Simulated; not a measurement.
# Na6Pb4Br2, PBE with spin-orbit coupling: a self-consistent calculation at fixed positions

Program: an electronic-structure code (development build), plane waves with its own PAW datasets. The cell is a known structure type with other elements put in, at an estimated volume. It was generated, and needn't be a real material.

## Input

Lengths are in Å, energies in eV and positions fractional. Keys for the starting density, mixing and convergence are left out.

```yaml
crystal:
  lattice:
    - [4.240193, 0.0, 0.0]
    - [0.000461, 10.972125, 0.0]
    - [-1.0e-05, -0.00904, 8.499639]
  atoms:
    - { symbol: Na, position: [0.5, 0.99876, 0.57027] }
    - { symbol: Na, position: [0.99997, 0.2763, 0.33744] }
    - { symbol: Na, position: [3.0e-05, 0.72427, 0.3045] }
    - { symbol: Na, position: [0.5, 0.00125, 0.07027] }
    - { symbol: Na, position: [3.0e-05, 0.72371, 0.83678] }
    - { symbol: Na, position: [0.99998, 0.27571, 0.80523] }
    - { symbol: Pb, position: [0.50003, 0.69829, 0.57019] }
    - { symbol: Pb, position: [0.49997, 0.30171, 0.07094] }
    - { symbol: Pb, position: [0.0, 0.00024, 0.32021] }
    - { symbol: Pb, position: [0.0, 0.99976, 0.82021] }
    - { symbol: Br, position: [0.50003, 0.72721, 0.07038] }
    - { symbol: Br, position: [0.49997, 0.27279, 0.57107] }
kpoints:
  mp_grid: { grid: [4, 2, 2], shift: [0.5, 0.0, 0.0] }
magnetization:
  noncollinear: true
  spin_orbit: true
scf:
  occupations: { method: fermi_dirac }
hamiltonian:
  pseudopotentials: { kind: paw_fr }
  xc: pbe
basis:
  ecutwfc: 420
```

## Result

- Free energy: -62269.4669 eV per cell, -5189.1222 eV per atom (its zero depends on the PAW datasets)
- Energy extrapolated to zero smearing: -62269.3529 eV per cell
- Valence electrons: 124
- k-points at the start of the run: 8
- Spin: spinor wavefunctions, with every site's spin moment under 0.01 μB

Electrons near each atom are the smooth valence density's integral over a sphere (radii in Å: Na 1.40, Pb 1.40, Br 1.40). The spheres may overlap, only waves up to 11 Å⁻¹ are summed, and the values aren't ionic charges.

| Atom | Electrons |
|---|---|
| Na 1 | 8.37 |
| Na 2 | 8.29 |
| Na 3 | 8.29 |
| Na 4 | 8.37 |
| Na 5 | 8.29 |
| Na 6 | 8.29 |
| Pb 7 | 12.02 |
| Pb 8 | 12.02 |
| Pb 9 | 12.08 |
| Pb 10 | 12.08 |
| Br 11 | 6.10 |
| Br 12 | 6.10 |

Long-wave Fourier components of the smooth valence density, as its integral over the cell times exp(-iG·r), in electrons:

| h k l | d, Å | Re | Im |
|---|---|---|---|
| 0 1 0 | 10.972 | 28.0 | 0.00 |
| 0 0 1 | 8.500 | -0.01 | -0.02 |
| 0 1 -1 | 6.723 | 3.48 | -7.31 |
| 0 1 1 | 6.716 | -3.47 | -7.29 |
| 0 2 0 | 5.486 | -20.1 | 0.00 |
| 0 2 -1 | 4.612 | -3.73 | 7.75 |
| 0 2 1 | 4.607 | 3.73 | 7.77 |
| 0 0 2 | 4.250 | -3.05 | 3.91 |
| 1 0 0 | 4.240 | 5.60 | 0.00 |
| 0 1 -2 | 3.964 | -4.57 | -5.51 |
| 0 1 2 | 3.962 | -4.56 | 5.50 |
| 1 1 0 | 3.955 | 7.09 | 0.00 |
| 1 -1 0 | 3.955 | 7.09 | 0.00 |
| 1 0 -1 | 3.794 | 0.02 | -0.03 |

This state isn't known to be the ground state.
